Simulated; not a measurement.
# CsNaBr3, PBE: a self-consistent calculation at fixed positions

Program: an electronic-structure code (development build), plane waves with its own PAW datasets. The cell is a known structure type with other elements put in, at an estimated volume. It was generated, and needn't be a real material.

## Input

Lengths are in Å, energies in eV and positions fractional. Keys for the starting density, mixing and convergence are left out.

```yaml
crystal:
  lattice:
    - [5.748484, 0.0, 0.0]
    - [0.0, 5.748484, 0.0]
    - [0.0, 0.0, 5.748484]
  atoms:
    - { symbol: Cs, position: [0.0, 0.0, 0.0] }
    - { symbol: Na, position: [0.5, 0.5, 0.5] }
    - { symbol: Br, position: [0.0, 0.5, 0.5] }
    - { symbol: Br, position: [0.5, 0.0, 0.5] }
    - { symbol: Br, position: [0.5, 0.5, 0.0] }
kpoints:
  mp_grid: { grid: [3, 3, 3], shift: [0.5, 0.5, 0.5] }
magnetization:
  spin_polarized: false
scf:
  occupations: { method: gaussian, width: 0.0813 }
  lower_state_search: "off"
hamiltonian:
  pseudopotentials: { kind: paw }
  xc: pbe
basis:
  ecutwfc: 420
```

## Result

- Free energy: -15512.7300 eV per cell, -3102.5460 eV per atom (its zero depends on the PAW datasets)
- Energy extrapolated to zero smearing: -15512.7148 eV per cell
- Valence electrons: 39
- k-points at the start of the run: 4
- Spin: not polarised

Electrons near each atom are the smooth valence density's integral over a sphere (radii in Å: Cs 1.40, Na 1.40, Br 1.40). The spheres may overlap, only waves up to 11 Å⁻¹ are summed, and the values aren't ionic charges.

| Atom | Electrons |
|---|---|
| Cs 1 | 6.67 |
| Na 2 | 8.30 |
| Br 3 | 5.97 |
| Br 4 | 5.97 |
| Br 5 | 5.97 |

Long-wave Fourier components of the smooth valence density, as its integral over the cell times exp(-iG·r), in electrons:

| h k l | d, Å | Re | Im |
|---|---|---|---|
| 0 0 1 | 5.748 | -7.25 | 0.00 |
| 0 1 0 | 5.748 | -7.25 | 0.00 |
| 1 0 0 | 5.748 | -7.25 | 0.00 |
| 0 1 1 | 4.065 | 7.72 | 0.00 |
| 0 1 -1 | 4.065 | 7.72 | 0.00 |
| 1 0 1 | 4.065 | 7.72 | 0.00 |
| 1 0 -1 | 4.065 | 7.72 | 0.00 |
| 1 1 0 | 4.065 | 7.72 | 0.00 |
| 1 -1 0 | 4.065 | 7.72 | 0.00 |
| 1 1 1 | 3.319 | 6.87 | 0.00 |
| 1 1 -1 | 3.319 | 6.87 | 0.00 |
| 1 -1 1 | 3.319 | 6.87 | 0.00 |
| 1 -1 -1 | 3.319 | 6.87 | 0.00 |
| 0 0 2 | 2.874 | 17.1 | 0.00 |

This state isn't known to be the ground state.
